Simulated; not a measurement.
# Mn2Fe4O8, PBE +U: a self-consistent calculation at fixed positions

Program: an electronic-structure code (development build), plane waves with its own PAW datasets. The cell is a known structure type with other elements put in, at an estimated volume. It was generated, and needn't be a real material.

## Input

Lengths are in Å, energies in eV and positions fractional. Keys for the starting density, mixing and convergence are left out.

```yaml
crystal:
  lattice:
    - [0.0, 4.20209414, 4.20209414]
    - [4.20209414, 0.0, 4.20209414]
    - [4.20209414, 4.20209414, 0.0]
  atoms:
    - { symbol: Mn, position: [0.125, 0.125, 0.125], spin: -4.5 }
    - { symbol: Mn, position: [0.875, 0.875, 0.875], spin: -4.5 }
    - { symbol: Fe, position: [0.5, 0.5, 0.5], spin: 4.0 }
    - { symbol: Fe, position: [0.0, 0.5, 0.5], spin: 4.0 }
    - { symbol: Fe, position: [0.5, 0.5, 0.0], spin: 4.0 }
    - { symbol: Fe, position: [0.5, 0.0, 0.5], spin: 4.0 }
    - { symbol: O, position: [0.2602, 0.2602, 0.2602] }
    - { symbol: O, position: [0.2806, 0.7398, 0.7398] }
    - { symbol: O, position: [0.2602, 0.2602, 0.7194] }
    - { symbol: O, position: [0.7398, 0.2806, 0.7398] }
    - { symbol: O, position: [0.7194, 0.2602, 0.2602] }
    - { symbol: O, position: [0.7398, 0.7398, 0.7398] }
    - { symbol: O, position: [0.2602, 0.7194, 0.2602] }
    - { symbol: O, position: [0.7398, 0.7398, 0.2806] }
kpoints:
  mp_grid: { grid: [4, 4, 4], shift: [0.0, 0.0, 0.0] }
magnetization:
  spin_polarized: true
scf:
  occupations: { method: gaussian, width: 0.1223 }
hamiltonian:
  pseudopotentials: { kind: paw }
  xc: pbe
  hubbard:
    projectors: all-electron-ortho-atomic
    sites:
      - { species: Fe, l: d, u_eff: 5.13 }
      - { species: Mn, l: d, u_eff: 1.32 }
basis:
  ecutwfc: 420
```

## Result

- Free energy: -30248.7325 eV per cell, -2160.6237 eV per atom (its zero depends on the PAW datasets)
- Energy extrapolated to zero smearing: -30248.7325 eV per cell
- Valence electrons: 142
- k-points at the start of the run: 8
- Spin: collinear
- Total spin moment of the cell: about 10.0 μB

Electrons near each atom are the smooth valence density's integral over a sphere (radii in Å: Mn 1.40, Fe 1.40, O 0.95). The spheres may overlap, only waves up to 11 Å⁻¹ are summed, and the values aren't ionic charges. The spin moments are the program's own, from other spheres that don't overlap.

| Atom | Electrons | Spin moment, μB |
|---|---|---|
| Mn 1 | 14.69 | -3.69 |
| Mn 2 | 14.69 | -3.69 |
| Fe 3 | 15.86 | 3.89 |
| Fe 4 | 15.86 | 3.89 |
| Fe 5 | 15.86 | 3.89 |
| Fe 6 | 15.86 | 3.89 |
| O 7 | 5.77 | 0.22 |
| O 8 | 5.77 | 0.22 |
| O 9 | 5.77 | 0.22 |
| O 10 | 5.77 | 0.22 |
| O 11 | 5.77 | 0.22 |
| O 12 | 5.77 | 0.22 |
| O 13 | 5.77 | 0.22 |
| O 14 | 5.77 | 0.22 |

Long-wave Fourier components of the smooth valence density, as its integral over the cell times exp(-iG·r), in electrons:

| h k l | d, Å | Re | Im |
|---|---|---|---|
| 0 0 1 | 4.852 | -13.4 | 0.00 |
| 0 1 0 | 4.852 | -13.4 | 0.00 |
| 1 0 0 | 4.852 | -13.4 | 0.00 |
| 1 1 1 | 4.852 | 13.4 | 0.00 |
| 0 1 -1 | 2.971 | 21.1 | 0.00 |
| 1 0 -1 | 2.971 | 21.1 | 0.00 |
| 1 1 2 | 2.971 | -21.1 | 0.00 |
| 1 2 1 | 2.971 | -21.1 | 0.00 |
| 1 -1 0 | 2.971 | 21.1 | 0.00 |
| 2 1 1 | 2.971 | -21.1 | 0.00 |
| 1 1 -1 | 2.534 | 32.2 | 0.00 |
| 1 2 0 | 2.534 | -32.2 | 0.00 |
| 2 1 0 | 2.534 | -32.2 | 0.00 |
| 2 2 1 | 2.534 | -32.2 | 0.00 |

This state isn't known to be the ground state.
